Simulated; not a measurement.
# Mg3ZnAg2Tm4Ge4, PBE: a self-consistent calculation at fixed positions

Program: an electronic-structure code (development build), plane waves with its own PAW datasets. The cell is a stack of two films. It was generated, and needn't be a real material.

## Input

Lengths are in Å, energies in eV and positions fractional. Keys for the starting density, mixing and convergence are left out.

```yaml
crystal:
  lattice:
    - [4.399073, 0.119979, -0.01079]
    - [0.186268, 6.587164, -0.03273]
    - [-0.024399, -0.04767, 10.396613]
  atoms:
    - { symbol: Mg, position: [0.933918, 0.974687, 0.129132] }
    - { symbol: Zn, position: [0.955908, 0.481057, 0.132271] }
    - { symbol: Ag, position: [0.428214, 0.240871, 0.111578] }
    - { symbol: Ag, position: [0.459834, 0.753109, 0.132413] }
    - { symbol: Mg, position: [0.001891, 0.77892, 0.295051] }
    - { symbol: Mg, position: [0.046277, 0.320401, 0.652318] }
    - { symbol: Tm, position: [0.503267, 0.948736, 0.775809] }
    - { symbol: Tm, position: [0.521459, 0.124123, 0.430563] }
    - { symbol: Tm, position: [0.5481, 0.624402, 0.526016] }
    - { symbol: Tm, position: [0.531653, 0.455661, 0.895059] }
    - { symbol: Ge, position: [0.052627, 0.157053, 0.94226] }
    - { symbol: Ge, position: [0.070234, 0.912469, 0.549559] }
    - { symbol: Ge, position: [0.089315, 0.420208, 0.367321] }
    - { symbol: Ge, position: [0.062385, 0.662951, 0.743648] }
kpoints:
  mp_grid: { grid: [4, 3, 2], shift: [0.0, 0.5, 0.0] }
magnetization:
  spin_polarized: false
scf:
  occupations: { method: fermi_dirac }
  lower_state_search: "off"
hamiltonian:
  pseudopotentials: { kind: paw }
  xc: pbe
basis:
  ecutwfc: 420
```

## Result

- Free energy: -93098.2267 eV per cell, -6649.8733 eV per atom (its zero depends on the PAW datasets)
- Energy extrapolated to zero smearing: -93097.4368 eV per cell
- Valence electrons: 228
- k-points at the start of the run: 14
- Spin: not polarised

Electrons near each atom are the smooth valence density's integral over a sphere (radii in Å: Mg 1.40, Zn 1.40, Ag 1.40, Tm 1.40, Ge 1.40). The spheres may overlap, only waves up to 11 Å⁻¹ are summed, and the values aren't ionic charges.

| Atom | Electrons |
|---|---|
| Mg 1 | 9.35 |
| Zn 2 | 11.32 |
| Ag 3 | 18.20 |
| Ag 4 | 18.14 |
| Mg 5 | 9.34 |
| Mg 6 | 9.04 |
| Tm 7 | 20.89 |
| Tm 8 | 20.91 |
| Tm 9 | 20.96 |
| Tm 10 | 20.93 |
| Ge 11 | 13.08 |
| Ge 12 | 13.11 |
| Ge 13 | 13.03 |
| Ge 14 | 13.13 |

Long-wave Fourier components of the smooth valence density, as its integral over the cell times exp(-iG·r), in electrons:

| h k l | d, Å | Re | Im |
|---|---|---|---|
| 0 0 1 | 10.396 | 1.87 | -0.22 |
| 0 1 0 | 6.579 | -3.06 | 2.60 |
| 0 1 -1 | 5.583 | 2.38 | -17.9 |
| 0 1 1 | 5.536 | -13.7 | -14.0 |
| 0 0 2 | 5.198 | 12.9 | -8.70 |
| 1 0 0 | 4.394 | -27.4 | -14.2 |
| 0 1 -2 | 4.097 | -27.0 | -18.6 |
| 0 1 2 | 4.060 | 17.3 | -25.9 |
| 1 0 -1 | 4.054 | -4.80 | 6.61 |
| 1 0 1 | 4.041 | -6.09 | -9.46 |
| 1 1 0 | 3.751 | -10.3 | -2.33 |
| 1 -1 0 | 3.564 | 1.17 | -2.94 |
| 1 1 -1 | 3.539 | -5.37 | -15.2 |
| 1 1 1 | 3.518 | 26.0 | 1.68 |

This state isn't known to be the ground state.
